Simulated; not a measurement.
# Na4I2Cl2, PBE: a self-consistent calculation at fixed positions

Program: an electronic-structure code (development build), plane waves with its own PAW datasets. The cell is a known structure type with other elements put in, at an estimated volume. It was generated, and needn't be a real material.

## Input

Lengths are in Å, energies in eV and positions fractional. Keys for the starting density, mixing and convergence are left out.

```yaml
crystal:
  lattice:
    - [7.22418, 0.0, 0.0]
    - [0.0, 4.430337, 0.0]
    - [4.0e-05, 0.0, 7.469603]
  atoms:
    - { symbol: Na, position: [0.53302, 0.0, 0.74363] }
    - { symbol: Na, position: [0.99824, 0.5, 0.75634] }
    - { symbol: Na, position: [0.53302, 0.0, 0.25638] }
    - { symbol: Na, position: [0.99824, 0.5, 0.24366] }
    - { symbol: I, position: [0.17386, 0.0, 0.5] }
    - { symbol: I, position: [0.357, 0.5, 0.0] }
    - { symbol: Cl, position: [0.68091, 0.5, 0.5] }
    - { symbol: Cl, position: [0.85072, 0.0, 0.0] }
kpoints:
  mp_grid: { grid: [3, 4, 3], shift: [0.5, 0.5, 0.5] }
magnetization:
  spin_polarized: false
scf:
  occupations: { method: fermi_dirac, width: 0.0184 }
  lower_state_search: "off"
hamiltonian:
  pseudopotentials: { kind: paw }
  xc: pbe
basis:
  ecutwfc: 420
```

## Result

- Free energy: -23142.4397 eV per cell, -2892.8050 eV per atom (its zero depends on the PAW datasets)
- Energy extrapolated to zero smearing: -23142.4397 eV per cell
- Valence electrons: 84
- k-points at the start of the run: 10
- Spin: not polarised

Electrons near each atom are the smooth valence density's integral over a sphere (radii in Å: Na 1.40, I 1.40, Cl 1.28). The spheres may overlap, only waves up to 11 Å⁻¹ are summed, and the values aren't ionic charges.

| Atom | Electrons |
|---|---|
| Na 1 | 8.17 |
| Na 2 | 8.17 |
| Na 3 | 8.17 |
| Na 4 | 8.17 |
| I 5 | 15.16 |
| I 6 | 15.16 |
| Cl 7 | 6.20 |
| Cl 8 | 6.20 |

Long-wave Fourier components of the smooth valence density, as its integral over the cell times exp(-iG·r), in electrons:

| h k l | d, Å | Re | Im |
|---|---|---|---|
| 1 0 0 | 7.224 | -1.07 | -11.4 |
| 1 0 1 | 5.193 | -8.29 | 0.79 |
| 1 0 -1 | 5.193 | -8.29 | 0.79 |
| 0 1 1 | 3.811 | -16.0 | 0.00 |
| 0 1 -1 | 3.811 | -16.0 | 0.00 |
| 1 1 0 | 3.777 | -10.6 | 1.06 |
| 1 -1 0 | 3.777 | -10.6 | 1.06 |
| 0 0 2 | 3.735 | 4.69 | 0.00 |
| 2 0 0 | 3.612 | 13.6 | -2.72 |
| 1 1 1 | 3.370 | 2.51 | 25.6 |
| 1 -1 1 | 3.370 | 2.51 | 25.6 |
| 1 1 -1 | 3.370 | 2.51 | 25.6 |
| 1 -1 -1 | 3.370 | 2.51 | 25.6 |
| 1 0 2 | 3.318 | -1.39 | -14.4 |

This state isn't known to be the ground state.
